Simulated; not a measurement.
# Ge8Sn2Ag6, r2SCAN: a self-consistent calculation at fixed positions

Program: an electronic-structure code (development build), plane waves with its own PAW datasets. The cell is a known structure type with other elements put in, at an estimated volume. It was generated, and needn't be a real material.

## Input

Lengths are in Å, energies in eV and positions fractional. Keys for the starting density, mixing and convergence are left out.

```yaml
crystal:
  lattice:
    - [7.360786, 0.0, 0.0]
    - [0.0, 6.37571, 0.0]
    - [0.0, 0.0, 6.106705]
  atoms:
    - { symbol: Ge, position: [0.5, 0.35974, 0.13075] }
    - { symbol: Ge, position: [0.0, 0.64026, 0.63075] }
    - { symbol: Ge, position: [0.2565, 0.13423, 0.63259] }
    - { symbol: Ge, position: [0.2435, 0.86577, 0.13259] }
    - { symbol: Ge, position: [0.7435, 0.13423, 0.63259] }
    - { symbol: Ge, position: [0.7565, 0.86577, 0.13259] }
    - { symbol: Sn, position: [0.5, 0.67035, 0.9906] }
    - { symbol: Sn, position: [0.0, 0.32965, 0.4906] }
    - { symbol: Ag, position: [0.5, 0.35189, 0.49937] }
    - { symbol: Ag, position: [0.0, 0.64811, 0.99937] }
    - { symbol: Ge, position: [0.5, 0.68123, 0.65521] }
    - { symbol: Ge, position: [0.0, 0.31877, 0.15521] }
    - { symbol: Ag, position: [0.2536, 0.17207, 0.9864] }
    - { symbol: Ag, position: [0.2464, 0.82793, 0.4864] }
    - { symbol: Ag, position: [0.7464, 0.17207, 0.9864] }
    - { symbol: Ag, position: [0.7536, 0.82793, 0.4864] }
kpoints:
  mp_grid: { grid: [3, 3, 3], shift: [0.5, 0.0, 0.0] }
magnetization:
  spin_polarized: false
scf:
  occupations: { method: fermi_dirac }
  lower_state_search: "off"
hamiltonian:
  pseudopotentials: { kind: paw }
  xc: r2scan
basis:
  ecutwfc: 500
```

## Result

- Free energy: -92096.9270 eV per cell, -5756.0579 eV per atom (its zero depends on the PAW datasets)
- Energy extrapolated to zero smearing: -92096.8259 eV per cell
- Valence electrons: 254
- k-points at the start of the run: 8
- Spin: not polarised

Electrons near each atom are the smooth valence density's integral over a sphere (radii in Å: Ge 1.40, Sn 1.40, Ag 1.40). The spheres may overlap, only waves up to 11 Å⁻¹ are summed, and the values aren't ionic charges.

| Atom | Electrons |
|---|---|
| Ge 1 | 13.84 |
| Ge 2 | 13.84 |
| Ge 3 | 13.79 |
| Ge 4 | 13.79 |
| Ge 5 | 13.79 |
| Ge 6 | 13.79 |
| Sn 7 | 13.30 |
| Sn 8 | 13.30 |
| Ag 9 | 18.59 |
| Ag 10 | 18.59 |
| Ge 11 | 13.95 |
| Ge 12 | 13.95 |
| Ag 13 | 18.85 |
| Ag 14 | 18.85 |
| Ag 15 | 18.85 |
| Ag 16 | 18.85 |

Long-wave Fourier components of the smooth valence density, as its integral over the cell times exp(-iG·r), in electrons:

| h k l | d, Å | Re | Im |
|---|---|---|---|
| 0 1 0 | 6.376 | 7.12 | 0.00 |
| 1 1 0 | 4.819 | 0.00 | 5.82 |
| 1 -1 0 | 4.819 | 0.00 | -5.82 |
| 1 0 1 | 4.700 | 7.01 | -4.96 |
| 1 0 -1 | 4.700 | 7.01 | 4.96 |
| 0 1 1 | 4.410 | -1.49 | -11.8 |
| 0 1 -1 | 4.410 | 1.49 | -11.8 |
| 1 1 1 | 3.783 | -3.48 | -3.03 |
| 1 1 -1 | 3.783 | -3.48 | 3.03 |
| 1 -1 1 | 3.783 | -3.48 | -3.03 |
| 1 -1 -1 | 3.783 | -3.48 | 3.03 |
| 2 0 0 | 3.680 | -9.10 | 0.00 |
| 0 2 0 | 3.188 | -67.4 | 0.00 |
| 2 1 0 | 3.187 | -96.3 | 0.00 |

This state isn't known to be the ground state.
